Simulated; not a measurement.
# ReLuBa2O6, r2SCAN: a self-consistent calculation at fixed positions

Program: an electronic-structure code (development build), plane waves with its own PAW datasets. The cell is a known structure type with other elements put in, at an estimated volume. It was generated, and needn't be a real material.

## Input

Lengths are in Å, energies in eV and positions fractional. Keys for the starting density, mixing and convergence are left out.

```yaml
crystal:
  lattice:
    - [0.0, 4.14917328, 4.14917328]
    - [4.14917328, 0.0, 4.14917328]
    - [4.14917328, 4.14917328, 0.0]
  atoms:
    - { symbol: Re, position: [0.0, 0.0, 0.0], spin: 2.0 }
    - { symbol: Lu, position: [0.5, 0.5, 0.5] }
    - { symbol: Ba, position: [0.25, 0.25, 0.25] }
    - { symbol: Ba, position: [0.75, 0.75, 0.75] }
    - { symbol: O, position: [0.765113054, 0.234886946, 0.234886946] }
    - { symbol: O, position: [0.234886946, 0.765113054, 0.765113054] }
    - { symbol: O, position: [0.234886946, 0.765113054, 0.234886946] }
    - { symbol: O, position: [0.765113054, 0.234886946, 0.765113054] }
    - { symbol: O, position: [0.234886946, 0.234886946, 0.765113054] }
    - { symbol: O, position: [0.765113054, 0.765113054, 0.234886946] }
kpoints:
  mp_grid: { grid: [4, 4, 4], shift: [0.0, 0.0, 0.0] }
magnetization:
  spin_polarized: true
scf:
  occupations: { method: gaussian, width: 0.0831 }
hamiltonian:
  pseudopotentials: { kind: paw }
  xc: r2scan
basis:
  ecutwfc: 500
```

## Result

- Free energy: -40978.6560 eV per cell, -4097.8656 eV per atom (its zero depends on the PAW datasets)
- Energy extrapolated to zero smearing: -40978.6507 eV per cell
- Valence electrons: 96
- k-points at the start of the run: 8
- Spin: collinear
- Total spin moment of the cell: about 2.0 μB

Electrons near each atom are the smooth valence density's integral over a sphere (radii in Å: Re 1.40, Lu 1.40, Ba 1.40, O 0.95). The spheres may overlap, only waves up to 11 Å⁻¹ are summed, and the values aren't ionic charges. The spin moments are the program's own, from other spheres that don't overlap.

| Atom | Electrons | Spin moment, μB |
|---|---|---|
| Re 1 | 14.47 | 0.89 |
| Lu 2 | 23.22 | 0.02 |
| Ba 3 | 7.37 | 0.01 |
| Ba 4 | 7.37 | 0.01 |
| O 5 | 5.78 | 0.04 |
| O 6 | 5.78 | 0.04 |
| O 7 | 5.78 | 0.04 |
| O 8 | 5.78 | 0.04 |
| O 9 | 5.78 | 0.04 |
| O 10 | 5.78 | 0.04 |

Long-wave Fourier components of the smooth valence density, as its integral over the cell times exp(-iG·r), in electrons:

| h k l | d, Å | Re | Im |
|---|---|---|---|
| 0 0 1 | 4.791 | -6.56 | 0.00 |
| 0 1 0 | 4.791 | -6.56 | 0.00 |
| 1 0 0 | 4.791 | -6.56 | 0.00 |
| 1 1 1 | 4.791 | -6.56 | 0.00 |
| 0 1 1 | 4.149 | 30.3 | 0.00 |
| 1 0 1 | 4.149 | 30.3 | 0.00 |
| 1 1 0 | 4.149 | 30.3 | 0.00 |
| 0 1 -1 | 2.934 | 22.7 | 0.00 |
| 1 0 -1 | 2.934 | 22.7 | 0.00 |
| 1 1 2 | 2.934 | 22.7 | 0.00 |
| 1 2 1 | 2.934 | 22.7 | 0.00 |
| 1 -1 0 | 2.934 | 22.7 | 0.00 |
| 2 1 1 | 2.934 | 22.7 | 0.00 |
| 0 1 2 | 2.502 | -9.54 | 0.00 |

This state isn't known to be the ground state.
